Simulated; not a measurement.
# Ir6YAs4, r2SCAN: a self-consistent calculation at fixed positions

Program: an electronic-structure code (development build), plane waves with its own PAW datasets. The cell is a known structure type with other elements put in, at an estimated volume. It was generated, and needn't be a real material.

## Input

Lengths are in Å, energies in eV and positions fractional. Keys for the starting density, mixing and convergence are left out.

```yaml
crystal:
  lattice:
    - [7.238851, 0.0, 0.0]
    - [-3.619425, 6.26903, 0.0]
    - [0.0, 0.0, 3.774737]
  atoms:
    - { symbol: Ir, position: [0.535, 0.465, 0.0] }
    - { symbol: Ir, position: [0.93, 0.465, 0.0] }
    - { symbol: Ir, position: [0.535, 0.07, 0.0] }
    - { symbol: "Y", position: [0.0, 0.0, 0.0] }
    - { symbol: As, position: [0.812, 0.188, 0.5] }
    - { symbol: As, position: [0.376, 0.188, 0.5] }
    - { symbol: As, position: [0.812, 0.624, 0.5] }
    - { symbol: As, position: [0.3333, 0.6667, 0.0] }
    - { symbol: Ir, position: [0.2002, 0.7998, 0.5] }
    - { symbol: Ir, position: [0.5996, 0.7998, 0.5] }
    - { symbol: Ir, position: [0.2002, 0.4004, 0.5] }
kpoints:
  mp_grid: { grid: [3, 3, 5], shift: [0.0, 0.0, 0.0] }
magnetization:
  spin_polarized: false
scf:
  occupations: { method: fermi_dirac }
  lower_state_search: "off"
hamiltonian:
  pseudopotentials: { kind: paw }
  xc: r2scan
basis:
  ecutwfc: 500
```

## Result

- Free energy: -95014.0059 eV per cell, -8637.6369 eV per atom (its zero depends on the PAW datasets)
- Energy extrapolated to zero smearing: -95013.9303 eV per cell
- Valence electrons: 173
- k-points at the start of the run: 12
- Spin: not polarised

Electrons near each atom are the smooth valence density's integral over a sphere (radii in Å: Ir 1.40, Y 1.40, As 1.40). The spheres may overlap, only waves up to 11 Å⁻¹ are summed, and the values aren't ionic charges.

| Atom | Electrons |
|---|---|
| Ir 1 | 16.19 |
| Ir 2 | 16.19 |
| Ir 3 | 16.19 |
| Y 4 | 8.86 |
| As 5 | 14.65 |
| As 6 | 14.65 |
| As 7 | 14.65 |
| As 8 | 14.89 |
| Ir 9 | 16.29 |
| Ir 10 | 16.29 |
| Ir 11 | 16.29 |

Long-wave Fourier components of the smooth valence density, as its integral over the cell times exp(-iG·r), in electrons:

| h k l | d, Å | Re | Im |
|---|---|---|---|
| 0 1 0 | 6.269 | -15.6 | 2.98 |
| 1 0 0 | 6.269 | -15.6 | -2.98 |
| 1 -1 0 | 6.269 | -15.6 | 2.97 |
| 0 0 1 | 3.775 | -16.3 | 0.00 |
| 1 1 0 | 3.619 | -5.95 | 0.00 |
| 1 -2 0 | 3.619 | -5.95 | 0.01 |
| 2 -1 0 | 3.619 | -5.95 | 0.01 |
| 0 1 1 | 3.234 | -9.33 | -2.18 |
| 0 1 -1 | 3.234 | -9.33 | -2.18 |
| 1 0 1 | 3.234 | -9.33 | 2.18 |
| 1 0 -1 | 3.234 | -9.33 | 2.18 |
| 1 -1 1 | 3.234 | -9.33 | -2.19 |
| 1 -1 -1 | 3.234 | -9.33 | -2.19 |
| 0 2 0 | 3.135 | -2.43 | -10.6 |

This state isn't known to be the ground state.
